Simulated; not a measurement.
# I2Pb2O2, PBE: a self-consistent calculation at fixed positions

Program: an electronic-structure code (development build), plane waves with its own PAW datasets. The cell is a known structure type with other elements put in, then strained and with its atoms displaced. It was generated, and needn't be a real material.

## Input

Lengths are in Å, energies in eV and positions fractional. Keys for the starting density, mixing and convergence are left out.

```yaml
crystal:
  lattice:
    - [3.99051, 0.068379, 0.039338]
    - [0.068379, 4.112632, -0.03662]
    - [0.090268, -0.084033, 9.547915]
  atoms:
    - { symbol: I, position: [0.276339, 0.190179, 0.659734] }
    - { symbol: I, position: [0.77555, 0.709681, 0.335548] }
    - { symbol: Pb, position: [0.261398, 0.203997, 0.211171] }
    - { symbol: Pb, position: [0.759145, 0.7123, 0.796904] }
    - { symbol: O, position: [0.788988, 0.254897, 0.98791] }
    - { symbol: O, position: [0.185128, 0.755027, 0.986058] }
kpoints:
  mp_grid: { grid: [5, 5, 2], shift: [0.0, 0.0, 0.5] }
magnetization:
  spin_polarized: false
scf:
  occupations: { method: fermi_dirac }
  lower_state_search: "off"
hamiltonian:
  pseudopotentials: { kind: paw }
  xc: pbe
basis:
  ecutwfc: 420
```

## Result

- Free energy: -39968.9276 eV per cell, -6661.4879 eV per atom (its zero depends on the PAW datasets)
- Energy extrapolated to zero smearing: -39968.8381 eV per cell
- Valence electrons: 74
- k-points at the start of the run: 25
- Spin: not polarised

Electrons near each atom are the smooth valence density's integral over a sphere (radii in Å: I 1.40, Pb 1.40, O 0.95). The spheres may overlap, only waves up to 11 Å⁻¹ are summed, and the values aren't ionic charges.

| Atom | Electrons |
|---|---|
| I 1 | 15.13 |
| I 2 | 15.16 |
| Pb 3 | 11.80 |
| Pb 4 | 11.80 |
| O 5 | 5.27 |
| O 6 | 5.28 |

Long-wave Fourier components of the smooth valence density, as its integral over the cell times exp(-iG·r), in electrons:

| h k l | d, Å | Re | Im |
|---|---|---|---|
| 0 0 1 | 9.545 | 1.84 | 0.57 |
| 0 0 2 | 4.773 | -19.3 | 2.28 |
| 0 1 0 | 4.110 | 1.95 | 0.61 |
| 1 0 0 | 3.988 | 3.06 | 0.29 |
| 0 1 -1 | 3.800 | -3.36 | -1.28 |
| 0 1 1 | 3.751 | 1.71 | 2.27 |
| 1 0 1 | 3.706 | 6.04 | -0.93 |
| 1 0 -1 | 3.654 | 0.38 | 2.88 |
| 0 0 3 | 3.182 | 18.7 | 4.00 |
| 0 1 -2 | 3.143 | 24.7 | 7.41 |
| 1 0 2 | 3.091 | -23.1 | 4.05 |
| 0 1 2 | 3.087 | -26.0 | -8.17 |
| 1 0 -2 | 3.031 | 28.3 | -3.85 |
| 1 1 0 | 2.912 | -25.5 | -5.41 |

This state isn't known to be the ground state.
